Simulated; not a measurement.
# Cr2P2, r2SCAN: a self-consistent calculation at fixed positions

Program: an electronic-structure code (development build), plane waves with its own PAW datasets. The cell is a known structure type with other elements put in, at an estimated volume. It was generated, and needn't be a real material.

## Input

Lengths are in Å, energies in eV and positions fractional. Keys for the starting density, mixing and convergence are left out.

```yaml
crystal:
  lattice:
    - [5.05284712, 2.52642356, 2.52642356]
    - [2.52642356, 5.05284712, 2.52642356]
    - [2.52642356, 2.52642356, 5.05284712]
  atoms:
    - { symbol: Cr, position: [0.0, 0.0, 0.0], spin: -0.66 }
    - { symbol: Cr, position: [0.5, 0.5, 0.5], spin: -0.66 }
    - { symbol: P, position: [0.25, 0.25, 0.25] }
    - { symbol: P, position: [0.75, 0.75, 0.75] }
kpoints:
  mp_grid: { grid: [6, 6, 6], shift: [0.5, 0.5, 0.5] }
magnetization:
  spin_polarized: true
scf:
  occupations: { method: fermi_dirac }
hamiltonian:
  pseudopotentials: { kind: paw }
  xc: r2scan
basis:
  ecutwfc: 500
```

## Result

- Free energy: -8285.3167 eV per cell, -2071.3292 eV per atom (its zero depends on the PAW datasets)
- Valence electrons: 38
- Spin: collinear
- Total spin moment of the cell: about -6.0 μB

Electrons near each atom are the smooth valence density's integral over a sphere (radii in Å: Cr 1.40, P 1.39). The spheres may overlap, only waves up to 11 Å⁻¹ are summed, and the values aren't ionic charges. The spin moments are the program's own, from other spheres that don't overlap.

| Atom | Electrons | Spin moment, μB |
|---|---|---|
| Cr 1 | 13.21 | -2.98 |
| Cr 2 | 13.21 | -2.98 |
| P 3 | 4.68 | 0.21 |
| P 4 | 4.68 | 0.21 |

Long-wave Fourier components of the smooth valence density, as the integral over the cell of the density times exp(-iG·r), in electrons:

| h k l | d, Å | Re | Im |
|---|---|---|---|
| 0 1 1 | 2.917 | 15.0 | 0.00 |
| 2 2 2 | 2.917 | 15.0 | 0.00 |
| 1 0 1 | 2.917 | 15.0 | 0.00 |
| 1 1 0 | 2.917 | 15.0 | 0.00 |
| 1 1 2 | 2.526 | 18.7 | 0.00 |
| 1 2 1 | 2.526 | 18.7 | 0.00 |
| 2 1 1 | 2.526 | 18.7 | 0.00 |
| 1 0 -1 | 1.786 | 11.7 | 0.00 |
| 1 -1 0 | 1.786 | 11.7 | 0.00 |
| 2 3 3 | 1.786 | 11.7 | 0.00 |
| 0 1 -1 | 1.786 | 11.7 | 0.00 |
| 3 2 3 | 1.786 | 11.7 | 0.00 |
| 3 3 2 | 1.786 | 11.7 | 0.00 |
| 1 2 3 | 1.524 | 9.71 | 0.00 |

This state isn't known to be the ground state.
